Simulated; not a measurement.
# Na4I4, r2SCAN: a self-consistent calculation at fixed positions

Program: an electronic-structure code (development build), plane waves with its own PAW datasets. The cell is a slab in vacuum. It was generated, and needn't be a real material.

## Input

Lengths are in Å, energies in eV and positions fractional. Keys for the starting density, mixing and convergence are left out.

```yaml
crystal:
  lattice:
    - [4.61536, 0.0, 0.0]
    - [-0.069766, -6.657866, 0.0]
    - [0.0, 0.0, 21.665231]
  atoms:
    - { symbol: Na, position: [0.318089, 0.272857, 0.066807] }
    - { symbol: Na, position: [0.775612, 0.727354, 0.173663] }
    - { symbol: Na, position: [0.285489, 0.126311, 0.278711] }
    - { symbol: Na, position: [0.814175, 0.737222, 0.364312] }
    - { symbol: I, position: [0.193432, 0.763582, 0.056993] }
    - { symbol: I, position: [0.720813, 0.282121, 0.153457] }
    - { symbol: I, position: [0.214079, 0.728652, 0.270546] }
    - { symbol: I, position: [0.712681, 0.292937, 0.373592] }
kpoints:
  mp_grid: { grid: [4, 3, 1], shift: [0.0, 0.5, 0.0] }
magnetization:
  spin_polarized: false
scf:
  occupations: { method: fermi_dirac }
  lower_state_search: "off"
hamiltonian:
  pseudopotentials: { kind: paw }
  xc: r2scan
basis:
  ecutwfc: 500
```

## Result

- Free energy: -36076.2569 eV per cell, -4509.5321 eV per atom (its zero depends on the PAW datasets)
- Energy extrapolated to zero smearing: -36076.2569 eV per cell
- Valence electrons: 104
- k-points at the start of the run: 7
- Spin: not polarised

Electrons near each atom are the smooth valence density's integral over a sphere (radii in Å: Na 1.40, I 1.40). The spheres may overlap, only waves up to 11 Å⁻¹ are summed, and the values aren't ionic charges.

| Atom | Electrons |
|---|---|
| Na 1 | 8.24 |
| Na 2 | 8.21 |
| Na 3 | 8.26 |
| Na 4 | 8.22 |
| I 5 | 15.11 |
| I 6 | 15.18 |
| I 7 | 15.22 |
| I 8 | 15.13 |

Long-wave Fourier components of the smooth valence density, as its integral over the cell times exp(-iG·r), in electrons:

| h k l | d, Å | Re | Im |
|---|---|---|---|
| 0 0 1 | 21.665 | 16.3 | -75.4 |
| 0 0 2 | 10.833 | -17.8 | -7.48 |
| 0 0 3 | 7.222 | 14.9 | -18.0 |
| 0 1 0 | 6.658 | -5.13 | 2.95 |
| 0 1 1 | 6.364 | 2.13 | 9.73 |
| 0 1 -1 | 6.364 | -1.28 | 3.10 |
| 0 1 2 | 5.672 | 0.14 | -2.56 |
| 0 1 -2 | 5.672 | -2.75 | -3.77 |
| 0 0 4 | 5.416 | -16.1 | -20.2 |
| 0 1 3 | 4.895 | -9.59 | 15.4 |
| 0 1 -3 | 4.895 | 15.4 | 2.69 |
| 1 0 0 | 4.615 | 1.49 | 0.76 |
| 1 0 1 | 4.514 | 5.37 | -18.4 |
| 1 0 -1 | 4.514 | -3.71 | -16.9 |

This state isn't known to be the ground state.
